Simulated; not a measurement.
# Pr8Sb6, r2SCAN: a self-consistent calculation at fixed positions

Program: an electronic-structure code (development build), plane waves with its own PAW datasets. The cell is strained, with displaced atoms. It was generated, and needn't be a real material.

## Input

Lengths are in Å, energies in eV and positions fractional. Keys for the starting density, mixing and convergence are left out.

```yaml
crystal:
  lattice:
    - [-4.542934, 4.692713, 4.639855]
    - [4.653965, -4.632865, 4.691039]
    - [4.633451, 4.723383, -4.580008]
  atoms:
    - { symbol: Pr, position: [0.147985, 0.159557, 0.165571] }
    - { symbol: Pr, position: [0.862945, 0.515452, 0.973919] }
    - { symbol: Pr, position: [0.507202, 0.036663, 0.32849] }
    - { symbol: Pr, position: [0.000321, 0.850487, 0.507094] }
    - { symbol: Pr, position: [0.343996, 0.471062, 0.010407] }
    - { symbol: Pr, position: [0.706756, 0.716507, 0.715312] }
    - { symbol: Pr, position: [0.971957, 0.331501, 0.489425] }
    - { symbol: Pr, position: [0.546495, 0.045811, 0.891912] }
    - { symbol: Sb, position: [0.248135, 0.605979, 0.38344] }
    - { symbol: Sb, position: [0.389226, 0.26435, 0.617415] }
    - { symbol: Sb, position: [0.756971, 0.887248, 0.156245] }
    - { symbol: Sb, position: [0.11905, 0.745152, 0.86337] }
    - { symbol: Sb, position: [0.681134, 0.394358, 0.292429] }
    - { symbol: Sb, position: [0.859547, 0.064289, 0.725496] }
kpoints:
  mp_grid: { grid: [3, 3, 3], shift: [0.0, 0.5, 0.0] }
magnetization:
  spin_polarized: false
scf:
  occupations: { method: fermi_dirac }
  lower_state_search: standard
hamiltonian:
  pseudopotentials: { kind: paw }
  xc: r2scan
basis:
  ecutwfc: 500
```

## Result

- Free energy: -94586.3948 eV per cell, -6756.1711 eV per atom (its zero depends on the PAW datasets)
- Energy extrapolated to zero smearing: -94585.1564 eV per cell
- Valence electrons: 194
- k-points at the start of the run: 14
- Spin: not polarised

Electrons near each atom are the smooth valence density's integral over a sphere (radii in Å: Pr 1.40, Sb 1.40). The spheres may overlap, only waves up to 11 Å⁻¹ are summed, and the values aren't ionic charges.

| Atom | Electrons |
|---|---|
| Pr 1 | 10.50 |
| Pr 2 | 10.47 |
| Pr 3 | 10.51 |
| Pr 4 | 10.51 |
| Pr 5 | 10.39 |
| Pr 6 | 10.63 |
| Pr 7 | 10.59 |
| Pr 8 | 10.45 |
| Sb 9 | 13.23 |
| Sb 10 | 13.28 |
| Sb 11 | 13.37 |
| Sb 12 | 13.36 |
| Sb 13 | 13.45 |
| Sb 14 | 13.48 |

Long-wave Fourier components of the smooth valence density, as its integral over the cell times exp(-iG·r), in electrons:

| h k l | d, Å | Re | Im |
|---|---|---|---|
| 0 0 1 | 6.675 | -3.06 | -1.32 |
| 1 0 0 | 6.668 | 8.05 | 11.2 |
| 0 1 0 | 6.660 | 3.93 | -2.14 |
| 0 1 -1 | 6.585 | 10.1 | 2.51 |
| 1 -1 0 | 6.548 | 2.47 | -0.94 |
| 1 0 -1 | 6.504 | -0.48 | -3.78 |
| 1 -1 1 | 4.707 | 3.97 | 6.54 |
| 1 1 -1 | 4.664 | 2.85 | 0.19 |
| 1 -1 -1 | 4.642 | -4.08 | -5.64 |
| 1 0 1 | 3.885 | -3.63 | 13.7 |
| 1 1 0 | 3.870 | -3.38 | 30.5 |
| 0 1 1 | 3.865 | -5.63 | 19.2 |
| 0 1 -2 | 3.822 | -5.52 | 15.7 |
| 0 2 -1 | 3.813 | 3.99 | 11.9 |

This state isn't known to be the ground state.
